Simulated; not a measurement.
# NPbCa3, ωPBEh: a self-consistent calculation at fixed positions

Program: an electronic-structure code (development build), plane waves with its own PAW datasets. The cell is a known structure type with other elements put in, at an estimated volume. It was generated, and needn't be a real material.

## Input

Lengths are in Å, energies in eV and positions fractional. Keys for the starting density, mixing and convergence are left out.

```yaml
crystal:
  lattice:
    - [4.817011, 0.0, 0.0]
    - [0.0, 4.817011, 0.0]
    - [0.0, 0.0, 4.817011]
  atoms:
    - { symbol: "N", position: [0.5, 0.5, 0.5] }
    - { symbol: Pb, position: [0.0, 0.0, 0.0] }
    - { symbol: Ca, position: [0.0, 0.5, 0.5] }
    - { symbol: Ca, position: [0.5, 0.0, 0.5] }
    - { symbol: Ca, position: [0.5, 0.5, 0.0] }
kpoints:
  mp_grid: { grid: [2, 2, 2], shift: [0, 0, 0] }
magnetization:
  spin_polarized: false
scf:
  occupations: { method: gaussian, width: 0.1153 }
hamiltonian:
  pseudopotentials: { kind: paw }
  xc: wpbeh
basis:
  ecutwfc: 420
```

## Result

The hybrid ran on the mesh above. Its free energy and density were then corrected to a 4×4×4 mesh, by adding the change that a PBE run showed between the two meshes.

- Free energy: -17740.8658 eV per cell, -3548.1732 eV per atom (its zero depends on the PAW datasets)
- Valence electrons: 49
- k-points at the start of the run: 4
- Spin: not polarised

Electrons near each atom are the smooth valence density's integral over a sphere (radii in Å: N 1.02, Pb 1.40, Ca 1.40). The spheres may overlap, only waves up to 11 Å⁻¹ are summed, and the values aren't ionic charges.

| Atom | Electrons |
|---|---|
| N 1 | 4.80 |
| Pb 2 | 12.19 |
| Ca 3 | 8.56 |
| Ca 4 | 8.56 |
| Ca 5 | 8.56 |

Long-wave Fourier components of the smooth valence density, as its integral over the cell times exp(-iG·r), in electrons:

| h k l | d, Å | Re | Im |
|---|---|---|---|
| 0 0 1 | 4.817 | -1.39 | 0.00 |
| 0 1 0 | 4.817 | -1.39 | 0.00 |
| 1 0 0 | 4.817 | -1.39 | 0.00 |
| 0 1 1 | 3.406 | 6.30 | 0.00 |
| 0 1 -1 | 3.406 | 6.30 | 0.00 |
| 1 0 1 | 3.406 | 6.30 | 0.00 |
| 1 0 -1 | 3.406 | 6.30 | 0.00 |
| 1 1 0 | 3.406 | 6.30 | 0.00 |
| 1 -1 0 | 3.406 | 6.30 | 0.00 |
| 1 1 1 | 2.781 | 19.3 | 0.00 |
| 1 1 -1 | 2.781 | 19.3 | 0.00 |
| 1 -1 1 | 2.781 | 19.3 | 0.00 |
| 1 -1 -1 | 2.781 | 19.3 | 0.00 |
| 0 0 2 | 2.409 | 22.1 | 0.00 |

This state isn't known to be the ground state.
